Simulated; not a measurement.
# Ge2Ba2Ga2H2, PBE: a self-consistent calculation at fixed positions

Program: an electronic-structure code (development build), plane waves with its own PAW datasets. The cell is disordered. It was generated, and needn't be a real material.

## Input

Lengths are in Å, energies in eV and positions fractional. Keys for the starting density, mixing and convergence are left out.

```yaml
crystal:
  lattice:
    - [4.50269, -0.073392, -0.560531]
    - [-0.002771, 5.919557, -0.074183]
    - [0.220566, 0.046512, 6.542884]
  atoms:
    - { symbol: Ge, position: [0.952394, 0.177805, 0.675695] }
    - { symbol: Ge, position: [0.05603, 0.601186, 0.636483] }
    - { symbol: Ba, position: [0.213299, 0.696984, 0.188324] }
    - { symbol: Ba, position: [0.705397, 0.197837, 0.130231] }
    - { symbol: Ga, position: [0.435723, 0.007954, 0.570585] }
    - { symbol: Ga, position: [0.667555, 0.752921, 0.855411] }
    - { symbol: H, position: [0.276295, 0.354414, 0.50861] }
    - { symbol: H, position: [0.225993, 0.117634, 0.309453] }
kpoints:
  mp_grid: { grid: [4, 3, 3], shift: [0.5, 0.5, 0.5] }
magnetization:
  spin_polarized: false
scf:
  occupations: { method: fermi_dirac }
  lower_state_search: "off"
hamiltonian:
  pseudopotentials: { kind: paw }
  xc: pbe
basis:
  ecutwfc: 420
```

## Result

- Free energy: -28085.9733 eV per cell, -3510.7467 eV per atom (its zero depends on the PAW datasets)
- Energy extrapolated to zero smearing: -28085.9262 eV per cell
- Valence electrons: 76
- k-points at the start of the run: 18
- Spin: not polarised

Electrons near each atom are the smooth valence density's integral over a sphere (radii in Å: Ge 1.40, Ba 1.40, Ga 1.40, H 0.66). The spheres may overlap, only waves up to 11 Å⁻¹ are summed, and the values aren't ionic charges.

| Atom | Electrons |
|---|---|
| Ge 1 | 12.89 |
| Ge 2 | 12.85 |
| Ba 3 | 7.48 |
| Ba 4 | 7.43 |
| Ga 5 | 12.08 |
| Ga 6 | 12.06 |
| H 7 | 0.57 |
| H 8 | 0.63 |

Long-wave Fourier components of the smooth valence density, as its integral over the cell times exp(-iG·r), in electrons:

| h k l | d, Å | Re | Im |
|---|---|---|---|
| 0 0 1 | 6.520 | -10.7 | 22.1 |
| 0 1 0 | 5.919 | 7.39 | 5.99 |
| 1 0 0 | 4.519 | 6.40 | 2.86 |
| 0 1 -1 | 4.397 | -1.35 | 4.56 |
| 0 1 1 | 4.368 | -8.50 | 8.49 |
| 1 0 -1 | 3.882 | 0.55 | 3.76 |
| 1 -1 0 | 3.619 | -16.8 | 8.78 |
| 1 0 1 | 3.567 | -13.0 | 20.8 |
| 1 1 0 | 3.565 | -10.0 | -2.25 |
| 1 -1 -1 | 3.260 | 22.2 | 1.50 |
| 0 0 2 | 3.260 | -6.54 | -22.4 |
| 1 1 -1 | 3.232 | -0.70 | 13.2 |
| 1 -1 1 | 3.077 | 4.71 | 6.40 |
| 1 1 1 | 3.033 | 14.5 | -12.7 |

This state isn't known to be the ground state.
